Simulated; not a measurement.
# Te4Si2, PBE: a self-consistent calculation at fixed positions

Program: an electronic-structure code (development build), plane waves with its own PAW datasets. The cell is a known structure type with other elements put in, at an estimated volume. It was generated, and needn't be a real material.

## Input

Lengths are in Å, energies in eV and positions fractional. Keys for the starting density, mixing and convergence are left out.

```yaml
crystal:
  lattice:
    - [0.0, 6.014709, 0.0]
    - [6.014709, 0.0, 0.0]
    - [3.007355, 3.007355, -4.837291]
  atoms:
    - { symbol: Te, position: [0.375, 0.3522, 0.75] }
    - { symbol: Te, position: [0.6478, 0.125, 0.25] }
    - { symbol: Te, position: [0.875, 0.8978, 0.75] }
    - { symbol: Te, position: [0.1022, 0.625, 0.25] }
    - { symbol: Si, position: [0.0, 0.0, 0.0] }
    - { symbol: Si, position: [0.75, 0.25, 0.5] }
kpoints:
  mp_grid: { grid: [4, 4, 4], shift: [0.0, 0.0, 0.0] }
magnetization:
  spin_polarized: false
scf:
  occupations: { method: fermi_dirac, width: 0.0836 }
  lower_state_search: "off"
hamiltonian:
  pseudopotentials: { kind: paw }
  xc: pbe
basis:
  ecutwfc: 420
```

## Result

- Free energy: -29190.1875 eV per cell, -4865.0312 eV per atom (its zero depends on the PAW datasets)
- Energy extrapolated to zero smearing: -29190.1874 eV per cell
- Valence electrons: 72
- k-points at the start of the run: 13
- Spin: not polarised

Electrons near each atom are the smooth valence density's integral over a sphere (radii in Å: Te 1.40, Si 1.40). The spheres may overlap, only waves up to 11 Å⁻¹ are summed, and the values aren't ionic charges.

| Atom | Electrons |
|---|---|
| Te 1 | 14.34 |
| Te 2 | 14.34 |
| Te 3 | 14.34 |
| Te 4 | 14.34 |
| Si 5 | 3.95 |
| Si 6 | 3.95 |

Long-wave Fourier components of the smooth valence density, as its integral over the cell times exp(-iG·r), in electrons:

| h k l | d, Å | Re | Im |
|---|---|---|---|
| 0 1 0 | 5.108 | 5.09 | -5.09 |
| 1 0 0 | 5.108 | 5.09 | 5.09 |
| 0 1 1 | 5.108 | 5.09 | 5.09 |
| 1 0 1 | 5.108 | 5.09 | -5.09 |
| 1 1 0 | 3.194 | 2.54 | 39.2 |
| 1 1 2 | 3.194 | 2.54 | -39.2 |
| 1 -1 1 | 3.194 | 2.54 | 39.2 |
| 1 -1 -1 | 3.194 | 2.54 | -39.2 |
| 0 2 1 | 3.007 | -34.8 | 0.00 |
| 2 0 1 | 3.007 | -34.8 | 0.00 |
| 0 1 -1 | 2.842 | -1.02 | -1.02 |
| 1 0 -1 | 2.842 | -1.02 | 1.02 |
| 0 1 2 | 2.842 | -1.02 | 1.02 |
| 1 0 2 | 2.842 | -1.02 | -1.02 |

This state isn't known to be the ground state.
